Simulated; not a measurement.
# SiAg3, a composed functional: a self-consistent calculation at fixed positions

Program: an electronic-structure code (development build), plane waves with its own PAW datasets. The cell is a known structure type with other elements put in, then strained and with its atoms displaced. It was generated, and needn't be a real material.

## Input

Lengths are in Å, energies in eV and positions fractional. Keys for the starting density, mixing and convergence are left out.

```yaml
crystal:
  lattice:
    - [3.825815, 0.032889, -0.036336]
    - [0.032889, 4.008613, -0.031972]
    - [-0.036336, -0.031972, 4.004165]
  atoms:
    - { symbol: Si, position: [0.990535, 0.01409, 0.995273] }
    - { symbol: Ag, position: [0.007848, 0.50825, 0.49558] }
    - { symbol: Ag, position: [0.515627, 0.006433, 0.494593] }
    - { symbol: Ag, position: [0.502773, 0.522902, 0.986626] }
kpoints:
  mp_grid: { grid: [5, 5, 5], shift: [0.5, 0.5, 0.5] }
magnetization:
  spin_polarized: false
scf:
  occupations: { method: fermi_dirac }
  lower_state_search: "off"
hamiltonian:
  pseudopotentials: { kind: paw }
  xc: { exchange: { slater: 0.38, rpw86: 0.62 }, correlation: pbe }
basis:
  ecutwfc: 420
```

## Result

- Free energy: -23272.3519 eV per cell, -5818.0880 eV per atom (its zero depends on the PAW datasets)
- Energy extrapolated to zero smearing: -23272.3275 eV per cell
- Valence electrons: 61
- k-points at the start of the run: 63
- Spin: not polarised

Electrons near each atom are the smooth valence density's integral over a sphere (radii in Å: Si 1.40, Ag 1.40). The spheres may overlap, only waves up to 11 Å⁻¹ are summed, and the values aren't ionic charges.

| Atom | Electrons |
|---|---|
| Si 1 | 3.23 |
| Ag 2 | 18.28 |
| Ag 3 | 18.28 |
| Ag 4 | 18.28 |

Long-wave Fourier components of the smooth valence density, as its integral over the cell times exp(-iG·r), in electrons:

| h k l | d, Å | Re | Im |
|---|---|---|---|
| 0 1 0 | 4.008 | -12.8 | 2.14 |
| 0 0 1 | 4.003 | -13.0 | 0.39 |
| 1 0 0 | 3.825 | -12.7 | 1.07 |
| 0 1 -1 | 2.855 | -10.9 | 2.58 |
| 0 1 1 | 2.810 | -11.1 | 0.46 |
| 1 0 -1 | 2.791 | -11.1 | 0.58 |
| 1 1 0 | 2.790 | -11.1 | 0.91 |
| 1 -1 0 | 2.744 | -11.1 | 2.25 |
| 1 0 1 | 2.740 | -11.0 | -1.22 |
| 1 1 -1 | 2.316 | 29.6 | -5.43 |
| 1 -1 -1 | 2.266 | 29.3 | -0.70 |
| 1 1 1 | 2.263 | 29.2 | -2.48 |
| 1 -1 1 | 2.261 | 29.1 | 2.13 |
| 0 2 0 | 2.004 | 24.6 | -3.90 |

This state isn't known to be the ground state.
